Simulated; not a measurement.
# MnNiAlFe, PBE: a self-consistent calculation at fixed positions

Program: an electronic-structure code (development build), plane waves with its own PAW datasets. The cell is a known structure type with other elements put in, at an estimated volume, with no exact symmetry. It was generated, and needn't be a real material.

## Input

Lengths are in Å, energies in eV and positions fractional. Keys for the starting density, mixing and convergence are left out.

```yaml
crystal:
  lattice:
    - [0.22188822, 2.95309649, 3.13523814]
    - [3.03756497, 0.0719926, 3.07337915]
    - [3.10503657, 2.97054405, -0.09823123]
  atoms:
    - { symbol: Mn, position: [0.999482232, 0.96783278, 0.014346907], spin: 2.59, spin_axis: [-0.2514, 0.9676, -0.02347] }
    - { symbol: Ni, position: [0.231415702, 0.269522994, 0.249109525], spin: 1.15, spin_axis: [0.52095, -0.48012, 0.70575] }
    - { symbol: Al, position: [0.501480061, 0.47470842, 0.521168194] }
    - { symbol: Fe, position: [0.74513658, 0.738292653, 0.745056101], spin: 2.3, spin_axis: [0.80976, 0.34273, 0.47626] }
kpoints:
  mp_grid: { grid: [5, 5, 5], shift: [0.5, 0.0, 0.5] }
magnetization:
  noncollinear: true
  spin_orbit: false
scf:
  occupations: { method: fermi_dirac }
hamiltonian:
  pseudopotentials: { kind: paw }
  xc: pbe
basis:
  ecutwfc: 420
```

## Result

The moments were held by a constraint that the input above leaves out: spin_locking {"lock_directions": true}.

- Free energy: -14756.9921 eV per cell, -3689.2480 eV per atom (its zero depends on the PAW datasets)
- Energy extrapolated to zero smearing: -14756.9278 eV per cell
- Valence electrons: 52
- k-points at the start of the run: 125
- Spin: spinor wavefunctions
- Total spin moment of the cell: about (0.7, 3.7, 0.8) μB

Electrons near each atom are the smooth valence density's integral over a sphere (radii in Å: Mn 1.40, Ni 1.38, Al 1.40, Fe 1.40). The spheres may overlap, only waves up to 11 Å⁻¹ are summed, and the values aren't ionic charges. The spin moments are the program's own, under a smooth weight round each atom that overlaps its neighbours', so an atom can show some of a neighbour's spin and they needn't add up to the total.

| Atom | Electrons | Spin moment (x, y, z), μB |
|---|---|---|
| Mn 1 | 14.43 | -0.74, 2.85, -0.07 |
| Ni 2 | 17.70 | -0.02, 0.02, -0.01 |
| Al 3 | 2.30 | -0.01, -0.04, -0.01 |
| Fe 4 | 15.64 | 1.50, 0.66, 0.88 |

Long-wave Fourier components of the smooth valence density, as its integral over the cell times exp(-iG·r), in electrons:

| h k l | d, Å | Re | Im |
|---|---|---|---|
| 1 1 1 | 3.554 | 12.1 | 3.58 |
| 0 0 1 | 3.551 | 10.1 | -3.07 |
| 1 0 0 | 3.402 | 11.6 | -2.04 |
| 0 1 0 | 3.389 | 7.43 | 0.00 |
| 1 1 0 | 3.155 | -14.6 | 1.16 |
| 0 1 1 | 2.956 | -14.0 | 1.57 |
| 1 0 1 | 2.923 | -14.0 | -3.33 |
| 1 0 -1 | 2.160 | 27.9 | 1.97 |
| 1 2 1 | 2.154 | 27.3 | 2.99 |
| 1 1 2 | 2.149 | 27.8 | 1.75 |
| 2 1 1 | 2.148 | 27.7 | 3.70 |
| 0 1 -1 | 2.140 | 27.4 | 1.24 |
| 1 -1 0 | 2.014 | 25.8 | 0.67 |
| 2 2 1 | 1.890 | 4.90 | -0.02 |
